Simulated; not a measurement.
# F6KAgCs2, PBE: a self-consistent calculation at fixed positions

Program: an electronic-structure code (development build), plane waves with its own PAW datasets. The cell is strained, with displaced atoms. It was generated, and needn't be a real material.

## Input

Lengths are in Å, energies in eV and positions fractional. Keys for the starting density, mixing and convergence are left out.

```yaml
crystal:
  lattice:
    - [0.001513, 4.6942, 4.689562]
    - [4.689593, 0.00052, 4.690555]
    - [4.689338, 4.694938, 0.000775]
  atoms:
    - { symbol: F, position: [0.745807, 0.227399, 0.232009] }
    - { symbol: F, position: [0.227597, 0.800084, 0.215592] }
    - { symbol: F, position: [0.222585, 0.776996, 0.772403] }
    - { symbol: F, position: [0.767872, 0.254186, 0.752389] }
    - { symbol: F, position: [0.211592, 0.229452, 0.781495] }
    - { symbol: F, position: [0.750764, 0.774115, 0.237437] }
    - { symbol: K, position: [0.520921, 0.497971, 0.486468] }
    - { symbol: Ag, position: [0.994229, 0.981531, 0.021151] }
    - { symbol: Cs, position: [0.260051, 0.244113, 0.242272] }
    - { symbol: Cs, position: [0.759174, 0.770794, 0.714659] }
kpoints:
  mp_grid: { grid: [4, 4, 4], shift: [0.0, 0.0, 0.0] }
magnetization:
  spin_polarized: false
scf:
  occupations: { method: fermi_dirac }
  lower_state_search: "off"
hamiltonian:
  pseudopotentials: { kind: paw }
  xc: pbe
basis:
  ecutwfc: 420
```

## Result

- Free energy: -25324.3031 eV per cell, -2532.4303 eV per atom (its zero depends on the PAW datasets)
- Energy extrapolated to zero smearing: -25324.1712 eV per cell
- Valence electrons: 88
- k-points at the start of the run: 36
- Spin: not polarised

Electrons near each atom are the smooth valence density's integral over a sphere (radii in Å: F 0.96, K 1.40, Ag 1.40, Cs 1.40). The spheres may overlap, only waves up to 11 Å⁻¹ are summed, and the values aren't ionic charges.

| Atom | Electrons |
|---|---|
| F 1 | 6.64 |
| F 2 | 6.66 |
| F 3 | 6.63 |
| F 4 | 6.62 |
| F 5 | 6.61 |
| F 6 | 6.65 |
| K 7 | 7.92 |
| Ag 8 | 17.96 |
| Cs 9 | 6.69 |
| Cs 10 | 6.69 |

Long-wave Fourier components of the smooth valence density, as the integral over the cell of the density times exp(-iG·r), in electrons:

| h k l | d, Å | Re | Im |
|---|---|---|---|
| 1 1 1 | 5.418 | 14.8 | 0.79 |
| 0 1 0 | 5.417 | 15.7 | 1.30 |
| 0 0 1 | 5.417 | 12.9 | -2.82 |
| 1 0 0 | 5.415 | 13.3 | 1.87 |
| 1 0 1 | 4.694 | 24.6 | -2.21 |
| 1 1 0 | 4.690 | 24.4 | 0.47 |
| 0 1 1 | 4.689 | 24.7 | -2.05 |
| 1 1 2 | 3.318 | 15.1 | -1.32 |
| 0 1 -1 | 3.318 | 15.0 | 4.05 |
| 2 1 1 | 3.318 | 14.8 | 0.18 |
| 1 -1 0 | 3.317 | 15.2 | -3.77 |
| 1 2 1 | 3.316 | 15.2 | -2.09 |
| 1 0 -1 | 3.315 | 14.7 | -4.61 |
| 2 1 2 | 2.830 | 6.94 | -0.25 |

This state isn't known to be the ground state.
